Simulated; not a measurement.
# Sb3N3H3LiEu, PBE +U: a self-consistent calculation at fixed positions

Program: an electronic-structure code (development build), plane waves with its own PAW datasets. The cell is a stack of two films. It was generated, and needn't be a real material.

## Input

Lengths are in Å, energies in eV and positions fractional. Keys for the starting density, mixing and convergence are left out.

```yaml
crystal:
  lattice:
    - [3.881008, -0.024146, -0.008626]
    - [-1.005905, 3.657637, 0.013196]
    - [-0.030583, 0.04188, 13.672096]
  atoms:
    - { symbol: Sb, position: [0.232346, 0.29312, 0.085771] }
    - { symbol: Sb, position: [0.576245, 0.980055, 0.304285] }
    - { symbol: Sb, position: [0.893699, 0.637418, 0.528408] }
    - { symbol: "N", position: [0.55585, 0.962205, 0.140289] }
    - { symbol: "N", position: [0.882012, 0.644907, 0.363242] }
    - { symbol: "N", position: [0.236271, 0.292747, 0.583522] }
    - { symbol: H, position: [0.767724, 0.539439, 0.894662] }
    - { symbol: H, position: [0.256855, 0.05631, 0.907645] }
    - { symbol: H, position: [0.276882, 0.55141, 0.755201] }
    - { symbol: Li, position: [0.2684, 0.539344, 0.901252] }
    - { symbol: Eu, position: [0.752773, 0.061171, 0.748618] }
  symmetry: { detect: false, time_reversal: true }
kpoints:
  mp_grid: { grid: [5, 5, 2], shift: [0.0, 0.5, 0.0] }
magnetization:
  spin_polarized: true
scf:
  occupations: { method: fermi_dirac }
  lower_state_search: "off"
hamiltonian:
  pseudopotentials: { kind: paw }
  xc: pbe
  hubbard:
    projectors: all-electron-ortho-atomic
    sites: [{ species: Eu, l: f, u_eff: 2.56 }]
basis:
  ecutwfc: 420
```

## Result

- Free energy: -29618.9235 eV per cell, -2692.6294 eV per atom (its zero depends on the PAW datasets)
- Energy extrapolated to zero smearing: -29618.8606 eV per cell
- Valence electrons: 83
- k-points at the start of the run: 26
- Spin: collinear
- Total spin moment of the cell: about 6.8 μB

Electrons near each atom are the smooth valence density's integral over a sphere (radii in Å: Sb 1.40, N 1.02, H 0.66, Li 1.40, Eu 1.40). The spheres may overlap, only waves up to 11 Å⁻¹ are summed, and the values aren't ionic charges. The spin moments are the program's own, from other spheres that don't overlap.

| Atom | Electrons | Spin moment, μB |
|---|---|---|
| Sb 1 | 12.90 | 0.01 |
| Sb 2 | 12.96 | 0.00 |
| Sb 3 | 12.91 | 0.00 |
| N 4 | 4.63 | 0.00 |
| N 5 | 4.64 | -0.01 |
| N 6 | 4.50 | -0.06 |
| H 7 | 0.60 | -0.03 |
| H 8 | 0.59 | -0.02 |
| H 9 | 0.64 | -0.03 |
| Li 10 | 2.97 | 0.00 |
| Eu 11 | 14.76 | 6.54 |

Eigenvalues of the Hubbard occupation matrices (spin up; spin down):

- Eu 11 4f: 0.91 0.98 0.98 0.99 0.99 0.99 1.00; 0.00 0.00 0.00 0.00 0.00 0.00 0.01

Long-wave Fourier components of the smooth valence density, as its integral over the cell times exp(-iG·r), in electrons:

| h k l | d, Å | Re | Im |
|---|---|---|---|
| 0 0 1 | 13.672 | -7.15 | -3.35 |
| 0 0 2 | 6.836 | -5.15 | -7.74 |
| 0 0 3 | 4.557 | -1.64 | -9.36 |
| 1 0 0 | 3.736 | -0.47 | 9.40 |
| 0 1 0 | 3.651 | 8.64 | -4.18 |
| 1 0 -1 | 3.606 | -2.20 | -25.5 |
| 1 0 1 | 3.601 | -14.6 | -5.53 |
| 0 1 1 | 3.533 | 7.11 | -16.3 |
| 0 1 -1 | 3.522 | 0.42 | -11.3 |
| 0 0 4 | 3.418 | 3.63 | -24.5 |
| 1 0 -2 | 3.282 | 25.4 | -11.8 |
| 1 0 2 | 3.274 | 2.98 | -18.3 |
| 0 1 2 | 3.229 | -35.7 | 6.10 |
| 0 1 -2 | 3.213 | -12.5 | -0.36 |

This state isn't known to be the ground state.
